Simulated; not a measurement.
# Cu3V2O8, PBE +U: a self-consistent calculation at fixed positions

Program: an electronic-structure code (development build), plane waves with its own PAW datasets. The cell matches entry 9011233 of the Crystallography Open Database, at 0.960 times its volume per atom.

## Input

Lengths are in Å, energies in eV and positions fractional. Keys for the starting density, mixing and convergence are left out.

```yaml
crystal:
  lattice:
    - [5.12652183, 0.0, 0.0]
    - [1.97234936, 4.90144226, 0.0]
    - [0.14673139, 2.39538607, 5.95243844]
  atoms:
    - { symbol: Cu, position: [0.0, 0.0, 0.0], spin: 1.0 }
    - { symbol: Cu, position: [0.2859, 0.21618, 0.31047], spin: -1.0 }
    - { symbol: Cu, position: [0.7141, 0.78382, 0.68953], spin: -1.0 }
    - { symbol: V, position: [0.3712, 0.3538, 0.78267], spin: -2.0 }
    - { symbol: V, position: [0.6288, 0.6462, 0.21733], spin: -2.0 }
    - { symbol: O, position: [0.8601, 0.313, 0.3408], spin: 0.0 }
    - { symbol: O, position: [0.1399, 0.687, 0.6592], spin: 0.0 }
    - { symbol: O, position: [0.31, 0.6289, 0.1652], spin: 0.0 }
    - { symbol: O, position: [0.69, 0.3711, 0.8348], spin: 0.0 }
    - { symbol: O, position: [0.2365, 0.1929, 0.0267], spin: 0.0 }
    - { symbol: O, position: [0.7635, 0.8071, 0.9733], spin: 0.0 }
    - { symbol: O, position: [0.386, 0.1686, 0.607], spin: 0.0 }
    - { symbol: O, position: [0.614, 0.8314, 0.393], spin: 0.0 }
kpoints:
  mp_grid: { grid: [4, 4, 3], shift: [0.0, 0.0, 0.5] }
magnetization:
  spin_polarized: true
scf:
  occupations: { method: fermi_dirac }
hamiltonian:
  pseudopotentials: { kind: paw }
  xc: pbe
  hubbard:
    projectors: all-electron-ortho-atomic
    sites:
      - { species: Cu, l: d, u: 2.98, j: 0.73 }
      - { species: V, l: d, u: 6.16, j: 0.61 }
basis:
  ecutwfc: 420
```

## Result

- Free energy: -30225.6871 eV per cell, -2325.0529 eV per atom (its zero depends on the PAW datasets)
- Energy extrapolated to zero smearing: -30225.6825 eV per cell
- Valence electrons: 131
- k-points at the start of the run: 26
- Spin: collinear
- Total spin moment of the cell: about -1.0 μB

Electrons near each atom are the smooth valence density's integral over a sphere (radii in Å: Cu 1.40, V 1.40, O 0.95). The spheres may overlap, only waves up to 11 Å⁻¹ are summed, and the values aren't ionic charges. The spin moments are the program's own, from other spheres that don't overlap.

| Atom | Electrons | Spin moment, μB |
|---|---|---|
| Cu 1 | 19.12 | 0.57 |
| Cu 2 | 19.04 | -0.61 |
| Cu 3 | 19.04 | -0.61 |
| V 4 | 14.94 | -0.01 |
| V 5 | 14.94 | -0.01 |
| O 6 | 5.77 | -0.04 |
| O 7 | 5.77 | -0.04 |
| O 8 | 5.76 | 0.03 |
| O 9 | 5.76 | 0.03 |
| O 10 | 5.80 | -0.01 |
| O 11 | 5.80 | -0.01 |
| O 12 | 5.79 | -0.12 |
| O 13 | 5.79 | -0.12 |

Long-wave Fourier components of the smooth valence density, as the integral over the cell of the density times exp(-iG·r), in electrons:

| h k l | d, Å | Re | Im |
|---|---|---|---|
| 0 0 1 | 5.952 | 10.9 | 0.00 |
| 1 0 0 | 4.718 | -9.27 | 0.00 |
| 0 1 0 | 4.547 | 8.64 | 0.00 |
| 0 1 1 | 4.517 | -2.22 | 0.00 |
| 1 1 0 | 4.193 | -23.9 | 0.00 |
| 1 0 -1 | 3.948 | 31.7 | 0.00 |
| 1 1 1 | 3.878 | 2.57 | 0.00 |
| 1 0 1 | 3.489 | 2.55 | 0.00 |
| 1 1 -1 | 3.106 | 47.7 | 0.00 |
| 0 1 -1 | 3.098 | 20.1 | 0.00 |
| 0 1 2 | 3.070 | 55.4 | 0.00 |
| 0 0 2 | 2.976 | -18.9 | 0.00 |
| 1 -1 -1 | 2.870 | 13.0 | 0.00 |
| 1 -1 0 | 2.776 | 52.5 | 0.00 |

This state isn't known to be the ground state.
